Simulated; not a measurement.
# Pd4Lu4Pb, PBE +U: a self-consistent calculation at fixed positions

Program: an electronic-structure code (development build), plane waves with its own PAW datasets. The cell is a crystal's, with a point defect. It was generated, and needn't be a real material.

## Input

Lengths are in Å, energies in eV and positions fractional. Keys for the starting density, mixing and convergence are left out.

```yaml
crystal:
  lattice:
    - [7.554776, -0.090169, 0.043689]
    - [-0.090169, 7.866656, 0.154365]
    - [0.020217, 0.071432, 3.518685]
  atoms:
    - { symbol: Pd, position: [0.365147, 0.850192, 0.972205] }
    - { symbol: Pd, position: [0.130632, 0.42154, 0.04947] }
    - { symbol: Pd, position: [0.632575, 0.136243, 0.039289] }
    - { symbol: Pd, position: [0.87004, 0.632382, 0.934112] }
    - { symbol: Lu, position: [0.136798, 0.667106, 0.47837] }
    - { symbol: Lu, position: [0.359567, 0.15085, 0.41836] }
    - { symbol: Lu, position: [0.859786, 0.319429, 0.465696] }
    - { symbol: Lu, position: [0.684934, 0.852521, 0.590433] }
    - { symbol: Pb, position: [0.490099, 0.486286, 0.035406] }
kpoints:
  mp_grid: { grid: [3, 3, 5], shift: [0.0, 0.5, 0.5] }
magnetization:
  spin_polarized: false
scf:
  occupations: { method: fermi_dirac }
  lower_state_search: "off"
hamiltonian:
  pseudopotentials: { kind: paw }
  xc: pbe
  hubbard:
    projectors: all-electron-ortho-atomic
    sites: [{ species: Lu, l: f, u_eff: 2.65 }]
basis:
  ecutwfc: 420
```

## Result

- Free energy: -98731.7948 eV per cell, -10970.1994 eV per atom (its zero depends on the PAW datasets)
- Energy extrapolated to zero smearing: -98731.7327 eV per cell
- Valence electrons: 186
- k-points at the start of the run: 23
- Spin: not polarised

Electrons near each atom are the smooth valence density's integral over a sphere (radii in Å: Pd 1.40, Lu 1.40, Pb 1.40). The spheres may overlap, only waves up to 11 Å⁻¹ are summed, and the values aren't ionic charges.

| Atom | Electrons |
|---|---|
| Pd 1 | 17.35 |
| Pd 2 | 17.61 |
| Pd 3 | 17.53 |
| Pd 4 | 17.55 |
| Lu 5 | 23.15 |
| Lu 6 | 22.97 |
| Lu 7 | 22.92 |
| Lu 8 | 22.94 |
| Pb 9 | 12.12 |

Eigenvalues of the Hubbard occupation matrices (for one spin):

- Lu 5 4f: 1.00 1.00 1.00 1.00 1.00 1.00 1.00
- Lu 6 4f: 1.00 1.00 1.00 1.00 1.00 1.00 1.00
- Lu 7 4f: 1.00 1.00 1.00 1.00 1.00 1.00 1.00
- Lu 8 4f: 1.00 1.00 1.00 1.00 1.00 1.00 1.00

Long-wave Fourier components of the smooth valence density, as its integral over the cell times exp(-iG·r), in electrons:

| h k l | d, Å | Re | Im |
|---|---|---|---|
| 0 1 0 | 7.860 | -11.6 | 3.12 |
| 1 0 0 | 7.553 | -6.00 | 2.70 |
| 1 -1 0 | 5.512 | -49.0 | -0.46 |
| 1 1 0 | 5.383 | -40.3 | 14.6 |
| 0 2 0 | 3.930 | -24.6 | -2.79 |
| 2 0 0 | 3.776 | -18.9 | 5.78 |
| 1 -2 0 | 3.521 | 8.42 | -7.54 |
| 0 0 1 | 3.516 | -10.1 | -7.24 |
| 1 2 0 | 3.453 | -25.2 | -7.09 |
| 2 -1 0 | 3.436 | -37.9 | 12.3 |
| 2 1 0 | 3.373 | 6.69 | -2.95 |
| 0 1 1 | 3.259 | -38.6 | 8.52 |
| 1 0 1 | 3.203 | -31.8 | -1.96 |
| 1 0 -1 | 3.173 | 2.34 | -3.86 |

This state isn't known to be the ground state.
